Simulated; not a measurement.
# Zr, PBE: a self-consistent calculation at fixed positions

Program: an electronic-structure code (development build), plane waves with its own PAW datasets. The cell is a known structure type with other elements put in, then strained and with its atoms displaced. It was generated, and needn't be a real material.

## Input

Lengths are in Å, energies in eV and positions fractional. Keys for the starting density, mixing and convergence are left out.

```yaml
crystal:
  lattice:
    - [-1.990929, 2.022693, 1.984552]
    - [2.040774, -1.998329, 2.010033]
    - [1.972969, 1.980369, -1.960188]
  atoms:
    - { symbol: Zr, position: [0.003051, 0.981894, 0.999517] }
kpoints:
  mp_grid: { grid: [6, 6, 6], shift: [0.0, 0.5, 0.5] }
magnetization:
  spin_polarized: false
scf:
  occupations: { method: fermi_dirac }
  lower_state_search: "off"
hamiltonian:
  pseudopotentials: { kind: paw }
  xc: pbe
basis:
  ecutwfc: 420
```

## Result

- Free energy: -4183.1697 eV per cell, -4183.1697 eV per atom (its zero depends on the PAW datasets)
- Energy extrapolated to zero smearing: -4183.1193 eV per cell
- Valence electrons: 12
- k-points at the start of the run: 108
- Spin: not polarised

Electrons near each atom are the smooth valence density's integral over a sphere (radii in Å: Zr 1.40). The spheres may overlap, only waves up to 11 Å⁻¹ are summed, and the values aren't ionic charges.

| Atom | Electrons |
|---|---|
| Zr 1 | 9.72 |

Long-wave Fourier components of the smooth valence density, as its integral over the cell times exp(-iG·r), in electrons:

| h k l | d, Å | Re | Im |
|---|---|---|---|
| 0 1 0 | 2.867 | 5.45 | 0.62 |
| 1 -1 0 | 2.847 | 5.39 | -0.72 |
| 1 0 0 | 2.845 | 5.44 | -0.10 |
| 0 0 1 | 2.821 | 5.37 | 0.02 |
| 0 1 -1 | 2.810 | 5.31 | 0.59 |
| 1 0 -1 | 2.796 | 5.31 | -0.12 |
| 1 -1 -1 | 2.006 | 3.24 | -0.44 |
| 1 -1 1 | 2.001 | 3.23 | -0.42 |
| 1 1 -1 | 1.997 | 3.23 | 0.30 |
| 1 -2 0 | 1.652 | 1.97 | -0.50 |
| 1 1 0 | 1.650 | 2.02 | 0.19 |
| 0 1 1 | 1.648 | 2.00 | 0.23 |
| 1 0 1 | 1.643 | 1.99 | -0.03 |
| 0 2 -1 | 1.642 | 1.94 | 0.44 |

This state isn't known to be the ground state.
